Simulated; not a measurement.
# Au2Pb2Tb2, PBE: a self-consistent calculation at fixed positions

Program: an electronic-structure code (development build), plane waves with its own PAW datasets. The cell is strained, with displaced atoms. It was generated, and needn't be a real material.

## Input

Lengths are in Å, energies in eV and positions fractional. Keys for the starting density, mixing and convergence are left out.

```yaml
crystal:
  lattice:
    - [-3.300759, 6.812216, 3.383156]
    - [3.374515, 0.010576, 3.43576]
    - [3.390658, 3.453841, -0.005567]
  atoms:
    - { symbol: Au, position: [0.128651, 0.367028, 0.243906], spin: 0.0 }
    - { symbol: Au, position: [0.617637, 0.904964, 0.254776], spin: 0.0 }
    - { symbol: Pb, position: [0.997692, 0.962756, 0.000136], spin: 0.0 }
    - { symbol: Pb, position: [0.498054, 0.506841, 0.989861], spin: 0.0 }
    - { symbol: Tb, position: [0.254818, 0.758138, 0.481387], spin: 6.0 }
    - { symbol: Tb, position: [0.746557, 0.263667, 0.497865], spin: -6.0 }
kpoints:
  mp_grid: { grid: [3, 4, 5], shift: [0.5, 0.0, 0.5] }
magnetization:
  spin_polarized: true
scf:
  occupations: { method: gaussian, width: 0.197 }
hamiltonian:
  pseudopotentials: { kind: paw }
  xc: pbe
basis:
  ecutwfc: 420
```

## Result

- Free energy: -70002.7203 eV per cell, -11667.1200 eV per atom (its zero depends on the PAW datasets)
- Energy extrapolated to zero smearing: -70002.6309 eV per cell
- Valence electrons: 104
- k-points at the start of the run: 31
- Spin: collinear
- Total spin moment of the cell: about 0.1 μB

Electrons near each atom are the smooth valence density's integral over a sphere (radii in Å: Au 1.40, Pb 1.40, Tb 1.40). The spheres may overlap, only waves up to 11 Å⁻¹ are summed, and the values aren't ionic charges. The spin moments are the program's own, from other spheres that don't overlap.

| Atom | Electrons | Spin moment, μB |
|---|---|---|
| Au 1 | 17.97 | 0.00 |
| Au 2 | 18.00 | 0.00 |
| Pb 3 | 12.13 | 0.00 |
| Pb 4 | 12.16 | 0.00 |
| Tb 5 | 16.77 | 5.81 |
| Tb 6 | 16.75 | -5.81 |

Long-wave Fourier components of the smooth valence density, as its integral over the cell times exp(-iG·r), in electrons:

| h k l | d, Å | Re | Im |
|---|---|---|---|
| 1 0 0 | 7.783 | -1.74 | -0.84 |
| 1 0 1 | 4.152 | -0.72 | -0.64 |
| 0 1 0 | 4.136 | 1.54 | 0.11 |
| 0 1 1 | 4.091 | -1.66 | -0.89 |
| 0 0 1 | 3.957 | -8.28 | -29.7 |
| 1 1 1 | 3.949 | -7.23 | 31.1 |
| 1 -1 0 | 3.931 | -10.9 | 24.7 |
| 2 0 0 | 3.891 | -7.74 | -27.5 |
| 2 0 1 | 3.427 | 16.2 | 1.70 |
| 1 1 0 | 3.425 | 16.1 | 1.45 |
| 1 -1 -1 | 3.364 | 16.2 | -3.84 |
| 2 1 1 | 3.138 | -2.06 | 3.20 |
| 1 0 -1 | 3.119 | 3.04 | -0.78 |
| 2 -1 0 | 3.101 | 4.98 | -4.91 |

This state isn't known to be the ground state. An open f shell has many self-consistent states, and a run often ends in a higher one.
